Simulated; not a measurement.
# In2S6, a composed functional: a self-consistent calculation at fixed positions

Program: an electronic-structure code (development build), plane waves with its own PAW datasets. The cell is a known structure type with other elements put in, at an estimated volume. It was generated, and needn't be a real material.

## Input

Lengths are in Å, energies in eV and positions fractional. Keys for the starting density, mixing and convergence are left out.

```yaml
crystal:
  lattice:
    - [5.44778, 0.0, 0.0]
    - [0.0, 5.44778, 0.0]
    - [0.0, 0.0, 5.44778]
  atoms:
    - { symbol: In, position: [0.0, 0.0, 0.0] }
    - { symbol: In, position: [0.5, 0.5, 0.5] }
    - { symbol: S, position: [0.25, 0.0, 0.5] }
    - { symbol: S, position: [0.5, 0.75, 0.0] }
    - { symbol: S, position: [0.75, 0.0, 0.5] }
    - { symbol: S, position: [0.5, 0.25, 0.0] }
    - { symbol: S, position: [0.0, 0.5, 0.75] }
    - { symbol: S, position: [0.0, 0.5, 0.25] }
kpoints:
  mp_grid: { grid: [4, 4, 4], shift: [0.0, 0.0, 0.0] }
magnetization:
  spin_polarized: false
scf:
  occupations: { method: fermi_dirac }
  lower_state_search: "off"
hamiltonian:
  pseudopotentials: { kind: paw }
  xc: { exchange: { rpw86: 0.22, pbe: 0.78 }, correlation: pbe }
basis:
  ecutwfc: 420
```

## Result

- Free energy: -16643.8793 eV per cell, -2080.4849 eV per atom (its zero depends on the PAW datasets)
- Energy extrapolated to zero smearing: -16643.7264 eV per cell
- Valence electrons: 62
- k-points at the start of the run: 10
- Spin: not polarised

Electrons near each atom are the smooth valence density's integral over a sphere (radii in Å: In 1.40, S 1.32). The spheres may overlap, only waves up to 11 Å⁻¹ are summed, and the values aren't ionic charges.

| Atom | Electrons |
|---|---|
| In 1 | 11.12 |
| In 2 | 11.12 |
| S 3 | 5.01 |
| S 4 | 5.01 |
| S 5 | 5.01 |
| S 6 | 5.01 |
| S 7 | 5.01 |
| S 8 | 5.01 |

Long-wave Fourier components of the smooth valence density, as its integral over the cell times exp(-iG·r), in electrons:

| h k l | d, Å | Re | Im |
|---|---|---|---|
| 0 1 1 | 3.852 | 10.8 | 0.00 |
| 0 1 -1 | 3.852 | 10.8 | 0.00 |
| 1 0 1 | 3.852 | 10.8 | 0.00 |
| 1 0 -1 | 3.852 | 10.8 | 0.00 |
| 1 1 0 | 3.852 | 10.8 | 0.00 |
| 1 -1 0 | 3.852 | 10.8 | 0.00 |
| 0 0 2 | 2.724 | 17.5 | 0.00 |
| 0 2 0 | 2.724 | 17.5 | 0.00 |
| 2 0 0 | 2.724 | 17.5 | 0.00 |
| 0 1 2 | 2.436 | 6.48 | 0.00 |
| 0 1 -2 | 2.436 | 6.48 | 0.00 |
| 0 2 1 | 2.436 | -6.48 | 0.00 |
| 0 2 -1 | 2.436 | -6.48 | 0.00 |
| 1 0 2 | 2.436 | -6.48 | 0.00 |

This state isn't known to be the ground state.
